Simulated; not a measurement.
# PLiBe4Zn, a composed functional: a self-consistent calculation at fixed positions

Program: an electronic-structure code (development build), plane waves with its own PAW datasets. The cell is a known structure type with other elements put in, at an estimated volume. It was generated, and needn't be a real material.

## Input

Lengths are in Å, energies in eV and positions fractional. Keys for the starting density, mixing and convergence are left out.

```yaml
crystal:
  lattice:
    - [0.0, 4.801995, 0.0]
    - [4.801995, 0.0, 0.0]
    - [2.400998, 2.400998, -3.729957]
  atoms:
    - { symbol: P, position: [0.75, 0.25, 0.5] }
    - { symbol: Li, position: [0.5, 0.5, 0.0] }
    - { symbol: Be, position: [0.412, 0.9223, 0.7304] }
    - { symbol: Be, position: [0.0777, 0.1424, 0.2696] }
    - { symbol: Be, position: [0.8576, 0.3473, 0.7304] }
    - { symbol: Be, position: [0.6527, 0.588, 0.2696] }
    - { symbol: Zn, position: [0.0, 0.0, 0.0] }
kpoints:
  mp_grid: { grid: [3, 3, 3], shift: [0, 0, 0] }
magnetization:
  spin_polarized: false
scf:
  occupations: { method: fermi_dirac }
hamiltonian:
  pseudopotentials: { kind: paw }
  xc:
    exchange: pbe
    correlation: pbe
    exx: { coeff: 0.403, omega: 0.151 }
basis:
  ecutwfc: 420
```

## Result

The hybrid ran on the mesh above. Its free energy and density were then corrected to a 5×5×5 mesh, by adding the change that a PBE run showed between the two meshes.

- Free energy: -4637.5096 eV per cell, -662.5014 eV per atom (its zero depends on the PAW datasets)
- Valence electrons: 28
- k-points at the start of the run: 6
- Spin: not polarised

Electrons near each atom are the smooth valence density's integral over a sphere (radii in Å: P 1.39, Li 1.40, Be 1.31, Zn 1.40). The spheres may overlap, only waves up to 11 Å⁻¹ are summed, and the values aren't ionic charges.

| Atom | Electrons |
|---|---|
| P 1 | 5.87 |
| Li 2 | 3.19 |
| Be 3 | 2.58 |
| Be 4 | 2.58 |
| Be 5 | 2.58 |
| Be 6 | 2.58 |
| Zn 7 | 11.93 |

Long-wave Fourier components of the smooth valence density, as its integral over the cell times exp(-iG·r), in electrons:

| h k l | d, Å | Re | Im |
|---|---|---|---|
| 0 1 0 | 4.038 | 7.69 | -3.64 |
| 1 0 0 | 4.038 | 7.69 | 3.64 |
| 0 1 1 | 4.038 | 7.69 | 3.64 |
| 1 0 1 | 4.038 | 7.69 | -3.64 |
| 0 0 1 | 3.730 | 8.51 | 0.00 |
| 1 1 1 | 3.396 | 8.29 | 0.00 |
| 1 -1 0 | 3.396 | 8.29 | 0.00 |
| 1 1 0 | 2.511 | 10.4 | -1.07 |
| 1 1 2 | 2.511 | 10.4 | 1.07 |
| 1 -1 1 | 2.511 | 10.4 | -1.07 |
| 1 -1 -1 | 2.511 | 10.4 | 1.07 |
| 0 2 1 | 2.401 | 9.23 | 0.00 |
| 2 0 1 | 2.401 | 9.23 | 0.00 |
| 0 1 2 | 2.208 | 5.40 | -0.77 |

This state isn't known to be the ground state.
